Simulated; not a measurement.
# Cs2Er2Zn2Te6, PBE: a self-consistent calculation at fixed positions

Program: an electronic-structure code (development build), plane waves with its own PAW datasets. The cell is strained, with displaced atoms. It was generated, and needn't be a real material.

## Input

Lengths are in Å, energies in eV and positions fractional. Keys for the starting density, mixing and convergence are left out.

```yaml
crystal:
  lattice:
    - [4.378425, -0.010134, -0.024016]
    - [2.208625, -8.281901, -0.032935]
    - [0.063525, -0.028897, -11.469896]
  atoms:
    - { symbol: Cs, position: [0.742371, 0.504568, 0.714071] }
    - { symbol: Cs, position: [0.249177, 0.51722, 0.258306] }
    - { symbol: Er, position: [0.00683, 0.926, 0.029887] }
    - { symbol: Er, position: [0.004946, 0.969939, 0.454133] }
    - { symbol: Zn, position: [0.506919, 0.073954, 0.721557] }
    - { symbol: Zn, position: [0.546749, 0.913753, 0.297376] }
    - { symbol: Te, position: [0.447282, 0.207584, 0.955915] }
    - { symbol: Te, position: [0.617335, 0.755646, 0.500354] }
    - { symbol: Te, position: [0.59982, 0.751865, 0.056344] }
    - { symbol: Te, position: [0.287271, 0.284663, 0.570298] }
    - { symbol: Te, position: [0.032885, 0.89656, 0.770249] }
    - { symbol: Te, position: [0.951191, 0.079046, 0.248918] }
kpoints:
  mp_grid: { grid: [4, 2, 2], shift: [0.5, 0.5, 0.0] }
magnetization:
  spin_polarized: false
scf:
  occupations: { method: fermi_dirac }
  lower_state_search: "off"
hamiltonian:
  pseudopotentials: { kind: paw }
  xc: pbe
basis:
  ecutwfc: 420
```

## Result

- Free energy: -84038.3286 eV per cell, -7003.1940 eV per atom (its zero depends on the PAW datasets)
- Energy extrapolated to zero smearing: -84037.7150 eV per cell
- Valence electrons: 182
- k-points at the start of the run: 8
- Spin: not polarised

Electrons near each atom are the smooth valence density's integral over a sphere (radii in Å: Cs 1.40, Er 1.40, Zn 1.40, Te 1.40). The spheres may overlap, only waves up to 11 Å⁻¹ are summed, and the values aren't ionic charges.

| Atom | Electrons |
|---|---|
| Cs 1 | 6.74 |
| Cs 2 | 6.68 |
| Er 3 | 20.24 |
| Er 4 | 20.22 |
| Zn 5 | 11.26 |
| Zn 6 | 11.31 |
| Te 7 | 14.03 |
| Te 8 | 14.26 |
| Te 9 | 14.37 |
| Te 10 | 14.20 |
| Te 11 | 14.18 |
| Te 12 | 14.42 |

Long-wave Fourier components of the smooth valence density, as its integral over the cell times exp(-iG·r), in electrons:

| h k l | d, Å | Re | Im |
|---|---|---|---|
| 0 0 1 | 11.469 | -5.22 | -4.39 |
| 0 1 0 | 8.277 | 69.3 | 17.5 |
| 0 1 1 | 6.728 | 16.6 | -5.82 |
| 0 1 -1 | 6.696 | -9.18 | 13.5 |
| 0 0 2 | 5.735 | 20.6 | -5.51 |
| 0 1 2 | 4.725 | 5.17 | 25.7 |
| 0 1 -2 | 4.703 | 5.62 | -1.35 |
| 1 1 0 | 4.237 | 5.05 | 12.0 |
| 1 0 0 | 4.228 | 5.74 | 2.67 |
| 0 2 0 | 4.138 | 11.1 | 21.3 |
| 1 1 1 | 3.990 | -1.30 | -2.56 |
| 1 0 1 | 3.979 | 4.91 | -6.49 |
| 1 1 -1 | 3.959 | 20.2 | 21.9 |
| 1 0 -1 | 3.955 | -8.84 | 12.6 |

This state isn't known to be the ground state.
